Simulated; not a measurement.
# Ru6Sb2, r2SCAN: a self-consistent calculation at fixed positions

Program: an electronic-structure code (development build), plane waves with its own PAW datasets. The cell is a known structure type with other elements put in, at an estimated volume. It was generated, and needn't be a real material.

## Input

Lengths are in Å, energies in eV and positions fractional. Keys for the starting density, mixing and convergence are left out.

```yaml
crystal:
  lattice:
    - [5.553528, 0.0, 0.0]
    - [-2.776764, 4.809504, 0.0]
    - [-2.776764, 1.603168, 5.253067]
  atoms:
    - { symbol: Ru, position: [0.5833, 0.75, 0.75] }
    - { symbol: Ru, position: [0.25, 0.0833, 0.75] }
    - { symbol: Ru, position: [0.9167, 0.4167, 0.75] }
    - { symbol: Ru, position: [0.4167, 0.25, 0.25] }
    - { symbol: Ru, position: [0.75, 0.9167, 0.25] }
    - { symbol: Ru, position: [0.0833, 0.5833, 0.25] }
    - { symbol: Sb, position: [0.0, 0.0, 0.0] }
    - { symbol: Sb, position: [0.5, 0.5, 0.5] }
kpoints:
  mp_grid: { grid: [4, 4, 4], shift: [0.0, 0.0, 0.5] }
magnetization:
  spin_polarized: false
scf:
  occupations: { method: fermi_dirac }
  lower_state_search: "off"
hamiltonian:
  pseudopotentials: { kind: paw }
  xc: r2scan
basis:
  ecutwfc: 500
```

## Result

- Free energy: -48325.1817 eV per cell, -6040.6477 eV per atom (its zero depends on the PAW datasets)
- Energy extrapolated to zero smearing: -48324.9592 eV per cell
- Valence electrons: 126
- k-points at the start of the run: 10
- Spin: not polarised

Electrons near each atom are the smooth valence density's integral over a sphere (radii in Å: Ru 1.40, Sb 1.40). The spheres may overlap, only waves up to 11 Å⁻¹ are summed, and the values aren't ionic charges.

| Atom | Electrons |
|---|---|
| Ru 1 | 15.34 |
| Ru 2 | 15.34 |
| Ru 3 | 15.34 |
| Ru 4 | 15.34 |
| Ru 5 | 15.34 |
| Ru 6 | 15.34 |
| Sb 7 | 14.84 |
| Sb 8 | 14.84 |

Long-wave Fourier components of the smooth valence density, as its integral over the cell times exp(-iG·r), in electrons:

| h k l | d, Å | Re | Im |
|---|---|---|---|
| 0 1 1 | 4.105 | 22.1 | 0.00 |
| 1 0 -1 | 4.105 | 22.1 | 0.00 |
| 1 -1 0 | 4.105 | 22.1 | 0.00 |
| 0 1 -1 | 3.048 | 17.9 | 0.00 |
| 1 0 1 | 3.048 | 17.9 | 0.00 |
| 1 -1 -2 | 3.048 | 17.9 | 0.00 |
| 1 1 0 | 2.777 | -10.2 | 0.00 |
| 1 -2 -1 | 2.777 | -10.2 | 0.00 |
| 2 -1 -1 | 2.777 | -10.2 | 0.00 |
| 0 0 2 | 2.627 | -34.8 | 0.00 |
| 1 1 1 | 2.455 | 40.5 | 0.00 |
| 1 1 -1 | 2.455 | -40.5 | 0.00 |
| 1 -2 0 | 2.455 | 40.5 | 0.00 |
| 1 -2 -2 | 2.455 | -40.5 | 0.00 |

This state isn't known to be the ground state.
